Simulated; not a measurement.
# PtCoCl6, r2SCAN +U with spin-orbit coupling: a self-consistent calculation at fixed positions

Program: an electronic-structure code (development build), plane waves with its own PAW datasets. The cell is a known structure type with other elements put in, at an estimated volume. It was generated, and needn't be a real material.

## Input

Lengths are in Å, energies in eV and positions fractional. Keys for the starting density, mixing and convergence are left out.

```yaml
crystal:
  lattice:
    - [6.373524, 0.0, 0.0]
    - [-3.186762, 5.519637, 0.0]
    - [0.0, -3.679754, 5.867887]
  atoms:
    - { symbol: Pt, position: [0.0, 0.0, 0.0] }
    - { symbol: Co, position: [0.5, 0.0, 0.5], spin: 3, spin_axis: [0.0, -0.53128, 0.8472] }
    - { symbol: Cl, position: [0.236, 0.876, 0.751] }
    - { symbol: Cl, position: [0.875, 0.111, 0.751] }
    - { symbol: Cl, position: [0.64, 0.515, 0.751] }
    - { symbol: Cl, position: [0.764, 0.124, 0.249] }
    - { symbol: Cl, position: [0.125, 0.889, 0.249] }
    - { symbol: Cl, position: [0.36, 0.485, 0.249] }
kpoints:
  mp_grid: { grid: [4, 4, 3], shift: [0.0, 0.0, 0.0] }
magnetization:
  noncollinear: true
  spin_orbit: true
scf:
  occupations: { method: cold, width: 0.2726 }
hamiltonian:
  pseudopotentials: { kind: paw_fr }
  xc: r2scan
  hubbard:
    projectors: all-electron-ortho-atomic
    sites: [{ species: Co, l: d, u_eff: 1.44 }]
basis:
  ecutwfc: 500
```

## Result

- Free energy: -24145.6719 eV per cell, -3018.2090 eV per atom (its zero depends on the PAW datasets)
- Energy extrapolated to zero smearing: -24145.6719 eV per cell
- Valence electrons: 77
- k-points at the start of the run: 26
- Spin: spinor wavefunctions
- Total spin moment of the cell: about (0.0, -1.6, 2.5) μB

Electrons near each atom are the smooth valence density's integral over a sphere (radii in Å: Pt 1.40, Co 1.39, Cl 1.28). The spheres may overlap, only waves up to 11 Å⁻¹ are summed, and the values aren't ionic charges. The spin moments are the program's own, under a smooth weight round each atom that overlaps its neighbours', so an atom can show some of a neighbour's spin and they needn't add up to the total.

| Atom | Electrons | Spin moment (x, y, z), μB |
|---|---|---|
| Pt 1 | 16.80 | -0.01, -0.01, 0.02 |
| Co 2 | 15.76 | 0.00, -1.36, 2.18 |
| Cl 3 | 6.19 | 0.00, -0.02, 0.03 |
| Cl 4 | 6.19 | 0.00, -0.02, 0.03 |
| Cl 5 | 6.19 | 0.00, -0.02, 0.03 |
| Cl 6 | 6.19 | 0.00, -0.02, 0.03 |
| Cl 7 | 6.19 | 0.00, -0.02, 0.03 |
| Cl 8 | 6.19 | 0.00, -0.02, 0.03 |

Eigenvalues of the Hubbard occupation matrices (spin and orbital together):

- Co 2 3d: 0.06 0.13 0.13 0.98 0.98 0.99 0.99 1.00 1.00 1.00

Long-wave Fourier components of the smooth valence density, as its integral over the cell times exp(-iG·r), in electrons:

| h k l | d, Å | Re | Im |
|---|---|---|---|
| 0 0 1 | 5.868 | 0.37 | 0.00 |
| 0 1 -1 | 5.267 | 1.67 | 0.00 |
| 1 0 0 | 5.267 | 1.67 | 0.00 |
| 1 -1 0 | 5.267 | 1.67 | 0.00 |
| 0 1 0 | 4.676 | 33.4 | 0.00 |
| 1 0 -1 | 4.676 | 33.4 | 0.00 |
| 1 -1 1 | 4.676 | 33.4 | 0.00 |
| 1 0 1 | 3.441 | 20.9 | 0.00 |
| 1 -1 -1 | 3.441 | 20.9 | 0.00 |
| 0 1 -2 | 3.441 | 20.9 | 0.00 |
| 1 1 -1 | 3.187 | 13.6 | 0.00 |
| 1 -2 1 | 3.187 | 13.6 | 0.00 |
| 2 -1 0 | 3.187 | 13.6 | 0.00 |
| 0 1 1 | 2.968 | -2.76 | 0.00 |

This state isn't known to be the ground state.
